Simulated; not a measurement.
# Rb2S, PBE: a self-consistent calculation at fixed positions

Program: an electronic-structure code (development build), plane waves with its own PAW datasets. The cell is strained, with displaced atoms. It was generated, and needn't be a real material.

## Input

Lengths are in Å, energies in eV and positions fractional. Keys for the starting density, mixing and convergence are left out.

```yaml
crystal:
  lattice:
    - [0.092416, 3.723084, 3.753134]
    - [3.791587, -0.069248, 3.914798]
    - [3.637223, 3.730384, 0.085116]
  atoms:
    - { symbol: Rb, position: [0.239532, 0.232702, 0.26577] }
    - { symbol: Rb, position: [0.734389, 0.774037, 0.747016] }
    - { symbol: S, position: [0.97584, 0.030393, 0.00184] }
kpoints:
  mp_grid: { grid: [4, 4, 4], shift: [0.0, 0.0, 0.0] }
magnetization:
  spin_polarized: false
scf:
  occupations: { method: fermi_dirac, width: 0.1345 }
  lower_state_search: "off"
hamiltonian:
  pseudopotentials: { kind: paw }
  xc: pbe
basis:
  ecutwfc: 420
```

## Result

- Free energy: -7439.5945 eV per cell, -2479.8648 eV per atom (its zero depends on the PAW datasets)
- Energy extrapolated to zero smearing: -7439.5945 eV per cell
- Valence electrons: 24
- k-points at the start of the run: 36
- Spin: not polarised

Electrons near each atom are the smooth valence density's integral over a sphere (radii in Å: Rb 1.40, S 1.32). The spheres may overlap, only waves up to 11 Å⁻¹ are summed, and the values aren't ionic charges.

| Atom | Electrons |
|---|---|
| Rb 1 | 7.51 |
| Rb 2 | 7.50 |
| S 3 | 5.31 |

Long-wave Fourier components of the smooth valence density, as its integral over the cell times exp(-iG·r), in electrons:

| h k l | d, Å | Re | Im |
|---|---|---|---|
| 0 1 0 | 4.465 | 6.04 | -0.90 |
| 1 1 1 | 4.358 | 3.81 | -0.24 |
| 0 0 1 | 4.224 | 3.67 | -0.02 |
| 1 0 0 | 4.216 | 4.11 | 0.64 |
| 1 1 0 | 3.785 | -6.82 | -0.79 |
| 1 0 1 | 3.760 | -6.88 | 0.08 |
| 0 1 1 | 3.662 | -6.79 | -0.09 |
| 1 2 1 | 2.723 | 9.25 | -0.52 |
| 0 1 -1 | 2.694 | 9.10 | -0.24 |
| 1 -1 0 | 2.644 | 8.73 | 1.38 |
| 2 1 1 | 2.642 | 8.87 | 0.91 |
| 1 1 2 | 2.603 | 8.67 | -0.25 |
| 1 0 -1 | 2.549 | 8.25 | 1.09 |
| 1 2 0 | 2.333 | 0.02 | -0.37 |

This state isn't known to be the ground state.
